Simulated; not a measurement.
# RhNiC2, PBE with spin-orbit coupling: a self-consistent calculation at fixed positions

Program: an electronic-structure code (development build), plane waves with its own PAW datasets. The cell is a known structure type with other elements put in, then strained and with its atoms displaced. It was generated, and needn't be a real material.

## Input

Lengths are in Å, energies in eV and positions fractional. Keys for the starting density, mixing and convergence are left out.

```yaml
crystal:
  lattice:
    - [2.965084, 0.000253, -0.040029]
    - [-1.482323, 2.600676, 0.007648]
    - [-0.074628, -1.760435, 5.535305]
  atoms:
    - { symbol: Rh, position: [0.475384, 0.992986, 0.49615] }
    - { symbol: Ni, position: [0.045596, 0.037082, 0.991912] }
    - { symbol: C, position: [0.107057, 0.200976, 0.321923] }
    - { symbol: C, position: [0.899999, 0.814727, 0.673199] }
kpoints:
  mp_grid: { grid: [7, 7, 3], shift: [0.5, 0.5, 0.5] }
magnetization:
  noncollinear: true
  spin_orbit: true
scf:
  occupations: { method: fermi_dirac, width: 0.041 }
hamiltonian:
  pseudopotentials: { kind: paw_fr }
  xc: pbe
basis:
  ecutwfc: 420
```

## Result

- Free energy: -12740.5400 eV per cell, -3185.1350 eV per atom (its zero depends on the PAW datasets)
- Energy extrapolated to zero smearing: -12740.5328 eV per cell
- Valence electrons: 43
- k-points at the start of the run: 74
- Spin: spinor wavefunctions, with every site's spin moment under 0.01 μB

Electrons near each atom are the smooth valence density's integral over a sphere (radii in Å: Rh 1.40, Ni 1.38, C 1.06). The spheres may overlap, only waves up to 11 Å⁻¹ are summed, and the values aren't ionic charges.

| Atom | Electrons |
|---|---|
| Rh 1 | 17.49 |
| Ni 2 | 18.05 |
| C 3 | 4.06 |
| C 4 | 4.13 |

Long-wave Fourier components of the smooth valence density, as its integral over the cell times exp(-iG·r), in electrons:

| h k l | d, Å | Re | Im |
|---|---|---|---|
| 0 0 1 | 5.525 | -1.23 | 0.43 |
| 0 0 2 | 2.763 | 20.2 | 1.73 |
| 0 1 -1 | 2.573 | 5.37 | -3.85 |
| 1 -1 0 | 2.552 | 6.52 | -1.60 |
| 1 0 0 | 2.534 | 5.90 | -4.97 |
| 1 0 -1 | 2.479 | 21.0 | -2.88 |
| 0 1 0 | 2.475 | 22.0 | -2.46 |
| 1 -1 1 | 2.446 | 21.1 | 1.18 |
| 0 1 -2 | 2.212 | 15.5 | -3.51 |
| 1 -1 -1 | 2.206 | 16.4 | -0.53 |
| 1 0 1 | 2.160 | 15.6 | -1.19 |
| 1 0 -2 | 2.062 | 0.57 | -4.66 |
| 0 1 1 | 2.037 | 1.17 | -2.28 |
| 1 -1 2 | 2.016 | 1.65 | -0.67 |

This state isn't known to be the ground state.
